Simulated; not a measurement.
# CH4, a composed functional: a self-consistent calculation at fixed positions

Program: an electronic-structure code (development build), plane waves with its own PAW datasets. The system is an isolated atom, molecule or cluster in a periodic box.

## Input

Lengths are in Å, energies in eV and positions fractional. Keys for the starting density, mixing and convergence are left out.

```yaml
crystal:
  lattice:
    - [10.560153, 0.0, 0.0]
    - [0.0, 10.417592, 0.0]
    - [0.0, 0.0, 10.627938]
  atoms:
    - { symbol: C, position: [0.516211859, 0.491180418, 0.504498065] }
    - { symbol: H, position: [0.573888626, 0.56805744, 0.479324656] }
    - { symbol: H, position: [0.426111374, 0.530471774, 0.53945456] }
    - { symbol: H, position: [0.496820866, 0.43194256, 0.423393636] }
    - { symbol: H, position: [0.555026338, 0.435257724, 0.576606364] }
kpoints:
  mp_grid: { grid: [1, 1, 1], shift: [0.0, 0.0, 0.0] }
magnetization:
  spin_polarized: false
scf:
  occupations: { method: fermi_dirac, width: 0.0699 }
  lower_state_search: "off"
hamiltonian:
  pseudopotentials: { kind: paw }
  xc: { exchange: r2scan, correlation: pbesol }
basis:
  ecutwfc: 500
```

## Result

- Free energy: -318.4437 eV per cell, -63.6887 eV per atom (its zero depends on the PAW datasets)
- Energy extrapolated to zero smearing: -318.4437 eV per cell
- Valence electrons: 8
- k-points at the start of the run: 1
- Spin: not polarised

Electrons near each atom are the smooth valence density's integral over a sphere (radii in Å: C 1.06, H 0.66). The spheres may overlap, only waves up to 11 Å⁻¹ are summed, and the values aren't ionic charges.

| Atom | Electrons |
|---|---|
| C 1 | 4.72 |
| H 2 | 0.94 |
| H 3 | 0.87 |
| H 4 | 0.89 |
| H 5 | 0.94 |

Long-wave Fourier components of the smooth valence density, as its integral over the cell times exp(-iG·r), in electrons:

| h k l | d, Å | Re | Im |
|---|---|---|---|
| 0 0 1 | 10.628 | -7.46 | 0.22 |
| 1 0 0 | 10.560 | -7.42 | 0.70 |
| 0 1 0 | 10.418 | -7.43 | -0.41 |
| 1 0 1 | 7.491 | 6.91 | -0.82 |
| 1 0 -1 | 7.491 | 6.93 | -0.47 |
| 0 1 1 | 7.440 | 6.93 | 0.11 |
| 0 1 -1 | 7.440 | 6.93 | 0.55 |
| 1 1 0 | 7.416 | 6.94 | -0.20 |
| 1 -1 0 | 7.416 | 6.85 | -1.05 |
| 1 1 1 | 6.082 | -6.46 | 0.50 |
| 1 1 -1 | 6.082 | -6.48 | -0.03 |
| 1 -1 1 | 6.082 | -6.41 | 1.02 |
| 1 -1 -1 | 6.082 | -6.41 | 0.83 |
| 0 0 2 | 5.314 | 6.04 | -0.38 |

This state isn't known to be the ground state.
